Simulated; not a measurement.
# SrBi2O6, a composed functional: a self-consistent calculation at fixed positions

Program: an electronic-structure code (development build), plane waves with its own PAW datasets. The cell is strained, with displaced atoms. It was generated, and needn't be a real material.

## Input

Lengths are in Å, energies in eV and positions fractional. Keys for the starting density, mixing and convergence are left out.

```yaml
crystal:
  lattice:
    - [2.845116, 4.885941, -0.099462]
    - [-2.829156, 4.876726, -0.019969]
    - [-0.076615, -0.066457, 5.444436]
  atoms:
    - { symbol: Sr, position: [0.977782, 0.008378, 0.01413] }
    - { symbol: Bi, position: [0.317423, 0.329168, 0.51823] }
    - { symbol: Bi, position: [0.66247, 0.665053, 0.462497] }
    - { symbol: O, position: [0.613657, 0.357707, 0.247415] }
    - { symbol: O, position: [0.968139, 0.650027, 0.29633] }
    - { symbol: O, position: [0.368301, 0.005377, 0.239879] }
    - { symbol: O, position: [0.999491, 0.386764, 0.715949] }
    - { symbol: O, position: [0.39134, 0.594725, 0.697198] }
    - { symbol: O, position: [0.590453, 0.006036, 0.737552] }
kpoints:
  mp_grid: { grid: [4, 4, 4], shift: [0.5, 0.5, 0.5] }
magnetization:
  spin_polarized: false
scf:
  occupations: { method: fermi_dirac, width: 0.0194 }
  lower_state_search: "off"
hamiltonian:
  pseudopotentials: { kind: paw }
  xc: { exchange: r2scan, correlation: pbesol }
basis:
  ecutwfc: 500
```

## Result

- Free energy: -31830.1408 eV per cell, -3536.6823 eV per atom (its zero depends on the PAW datasets)
- Energy extrapolated to zero smearing: -31830.1408 eV per cell
- Valence electrons: 76
- k-points at the start of the run: 32
- Spin: not polarised

Electrons near each atom are the smooth valence density's integral over a sphere (radii in Å: Sr 1.40, Bi 1.40, O 0.95). The spheres may overlap, only waves up to 11 Å⁻¹ are summed, and the values aren't ionic charges.

| Atom | Electrons |
|---|---|
| Sr 1 | 7.98 |
| Bi 2 | 13.08 |
| Bi 3 | 12.96 |
| O 4 | 5.61 |
| O 5 | 5.75 |
| O 6 | 5.62 |
| O 7 | 5.70 |
| O 8 | 5.70 |
| O 9 | 5.65 |

Long-wave Fourier components of the smooth valence density, as its integral over the cell times exp(-iG·r), in electrons:

| h k l | d, Å | Re | Im |
|---|---|---|---|
| 0 0 1 | 5.442 | -20.1 | -2.26 |
| 1 0 0 | 4.910 | -9.40 | 0.50 |
| 0 1 0 | 4.899 | -8.35 | -1.34 |
| 1 1 0 | 4.880 | -10.6 | 0.44 |
| 1 0 -1 | 3.714 | 9.27 | 2.19 |
| 1 1 -1 | 3.678 | 18.0 | 1.40 |
| 0 1 1 | 3.663 | 20.7 | -3.01 |
| 0 1 -1 | 3.619 | 14.0 | 0.17 |
| 1 1 1 | 3.590 | 13.4 | -0.87 |
| 1 0 1 | 3.581 | 16.3 | 1.49 |
| 1 -1 0 | 2.836 | 8.23 | -0.96 |
| 2 1 0 | 2.826 | 6.09 | 2.00 |
| 1 2 0 | 2.819 | 6.42 | -0.53 |
| 0 0 2 | 2.721 | -5.96 | -2.47 |

This state isn't known to be the ground state.
